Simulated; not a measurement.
# Rb2F8Au2, r2SCAN: a self-consistent calculation at fixed positions

Program: an electronic-structure code (development build), plane waves with its own PAW datasets. The cell is a known structure type with other elements put in, at an estimated volume, with no exact symmetry. It was generated, and needn't be a real material.

## Input

Lengths are in Å, energies in eV and positions fractional. Keys for the starting density, mixing and convergence are left out.

```yaml
crystal:
  lattice:
    - [-0.17725639, 5.95201153, 0.00469151]
    - [6.10181053, -0.17725639, 0.11949952]
    - [2.84770817, 2.88288037, -5.74414256]
  atoms:
    - { symbol: Rb, position: [0.250938, 0.263124, 0.486673] }
    - { symbol: Rb, position: [0.742151, 0.742078, 0.519146] }
    - { symbol: F, position: [0.768905, 0.286566, 0.749813] }
    - { symbol: F, position: [0.275554, 0.484816, 0.761486] }
    - { symbol: F, position: [0.383082, 0.901543, 0.811552] }
    - { symbol: F, position: [0.972883, 0.777145, 0.797317] }
    - { symbol: F, position: [0.705986, 0.550755, 0.24197] }
    - { symbol: F, position: [0.203802, 0.746079, 0.236367] }
    - { symbol: F, position: [0.068977, 0.22669, 0.204049] }
    - { symbol: F, position: [0.543335, 0.020337, 0.238202] }
    - { symbol: Au, position: [0.478982, 0.99955, 0.040134] }
    - { symbol: Au, position: [0.023719, 0.506678, 0.972417] }
kpoints:
  mp_grid: { grid: [4, 4, 3], shift: [0.0, 0.0, 0.0] }
magnetization:
  spin_polarized: false
scf:
  occupations: { method: tetrahedron }
  lower_state_search: "off"
hamiltonian:
  pseudopotentials: { kind: paw }
  xc: r2scan
basis:
  ecutwfc: 500
```

## Result

- Free energy: -39356.4757 eV per cell, -3279.7063 eV per atom (its zero depends on the PAW datasets)
- Valence electrons: 112
- k-points at the start of the run: 26
- Spin: not polarised

Electrons near each atom are the smooth valence density's integral over a sphere (radii in Å: Rb 1.40, F 0.96, Au 1.40). The spheres may overlap, only waves up to 11 Å⁻¹ are summed, and the values aren't ionic charges.

| Atom | Electrons |
|---|---|
| Rb 1 | 7.49 |
| Rb 2 | 7.50 |
| F 3 | 6.68 |
| F 4 | 6.94 |
| F 5 | 6.68 |
| F 6 | 6.83 |
| F 7 | 6.67 |
| F 8 | 6.80 |
| F 9 | 6.72 |
| F 10 | 7.05 |
| Au 11 | 18.99 |
| Au 12 | 18.86 |

Long-wave Fourier components of the smooth valence density, as its integral over the cell times exp(-iG·r), in electrons:

| h k l | d, Å | Re | Im |
|---|---|---|---|
| 0 0 1 | 5.803 | 25.9 | -1.43 |
| 0 1 0 | 5.482 | -1.40 | 5.25 |
| 0 1 1 | 5.308 | 0.32 | -6.68 |
| 1 0 0 | 5.298 | 0.65 | -8.48 |
| 1 0 1 | 5.284 | 2.51 | 1.36 |
| 1 -1 0 | 4.385 | -31.1 | -1.89 |
| 1 1 1 | 4.134 | -29.6 | 6.76 |
| 1 -1 1 | 3.543 | -37.2 | -2.87 |
| 1 -1 -1 | 3.456 | -35.4 | 0.88 |
| 1 1 0 | 3.414 | -31.9 | -2.95 |
| 0 1 -1 | 3.325 | 4.52 | 10.1 |
| 1 1 2 | 3.322 | -39.8 | 4.89 |
| 1 0 -1 | 3.247 | 0.74 | -12.4 |
| 1 0 2 | 3.237 | 3.30 | 6.92 |

This state isn't known to be the ground state.
